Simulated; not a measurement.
# SeRb2Cl6, PBEsol: a self-consistent calculation at fixed positions

Program: an electronic-structure code (development build), plane waves with its own PAW datasets. The cell is strained, with displaced atoms. It was generated, and needn't be a real material.

## Input

Lengths are in Å, energies in eV and positions fractional. Keys for the starting density, mixing and convergence are left out.

```yaml
crystal:
  lattice:
    - [-0.004067, 4.939008, 5.19193]
    - [5.106604, -0.031886, 5.219749]
    - [5.104744, 4.964967, -0.030026]
  atoms:
    - { symbol: Se, position: [0.998025, 0.018599, 0.972424] }
    - { symbol: Rb, position: [0.271796, 0.230649, 0.248312] }
    - { symbol: Rb, position: [0.79391, 0.728397, 0.708438] }
    - { symbol: Cl, position: [0.771414, 0.221661, 0.241704] }
    - { symbol: Cl, position: [0.256111, 0.748725, 0.224808] }
    - { symbol: Cl, position: [0.267218, 0.741401, 0.770842] }
    - { symbol: Cl, position: [0.772191, 0.218102, 0.762943] }
    - { symbol: Cl, position: [0.250212, 0.255072, 0.78154] }
    - { symbol: Cl, position: [0.754092, 0.7487, 0.255702] }
kpoints:
  mp_grid: { grid: [3, 3, 3], shift: [0.0, 0.5, 0.0] }
magnetization:
  spin_polarized: false
scf:
  occupations: { method: gaussian, width: 0.0397 }
  lower_state_search: "off"
hamiltonian:
  pseudopotentials: { kind: paw }
  xc: pbesol
basis:
  ecutwfc: 420
```

## Result

- Free energy: -18232.6883 eV per cell, -2025.8543 eV per atom (its zero depends on the PAW datasets)
- Energy extrapolated to zero smearing: -18232.6883 eV per cell
- Valence electrons: 76
- k-points at the start of the run: 14
- Spin: not polarised

Electrons near each atom are the smooth valence density's integral over a sphere (radii in Å: Se 1.40, Rb 1.40, Cl 1.28). The spheres may overlap, only waves up to 11 Å⁻¹ are summed, and the values aren't ionic charges.

| Atom | Electrons |
|---|---|
| Se 1 | 14.81 |
| Rb 2 | 7.43 |
| Rb 3 | 7.44 |
| Cl 4 | 6.14 |
| Cl 5 | 6.15 |
| Cl 6 | 6.13 |
| Cl 7 | 6.24 |
| Cl 8 | 6.10 |
| Cl 9 | 6.09 |

Long-wave Fourier components of the smooth valence density, as the integral over the cell of the density times exp(-iG·r), in electrons:

| h k l | d, Å | Re | Im |
|---|---|---|---|
| 0 1 0 | 5.908 | 15.4 | -1.19 |
| 0 0 1 | 5.905 | 15.5 | 1.85 |
| 1 0 0 | 5.865 | 15.8 | -0.25 |
| 1 1 1 | 5.858 | 16.3 | 0.99 |
| 1 1 0 | 5.221 | 11.4 | 0.01 |
| 0 1 1 | 5.108 | 11.9 | -3.35 |
| 1 0 1 | 4.968 | 11.1 | 0.75 |
| 1 0 -1 | 3.652 | 12.3 | -6.60 |
| 1 2 1 | 3.650 | 13.2 | 3.46 |
| 0 1 -1 | 3.619 | 12.8 | -3.59 |
| 2 1 1 | 3.579 | 12.9 | -0.28 |
| 1 -1 0 | 3.563 | 12.9 | 1.84 |
| 1 1 2 | 3.559 | 12.4 | 2.47 |
| 1 1 -1 | 3.137 | 13.1 | -3.41 |

This state isn't known to be the ground state.
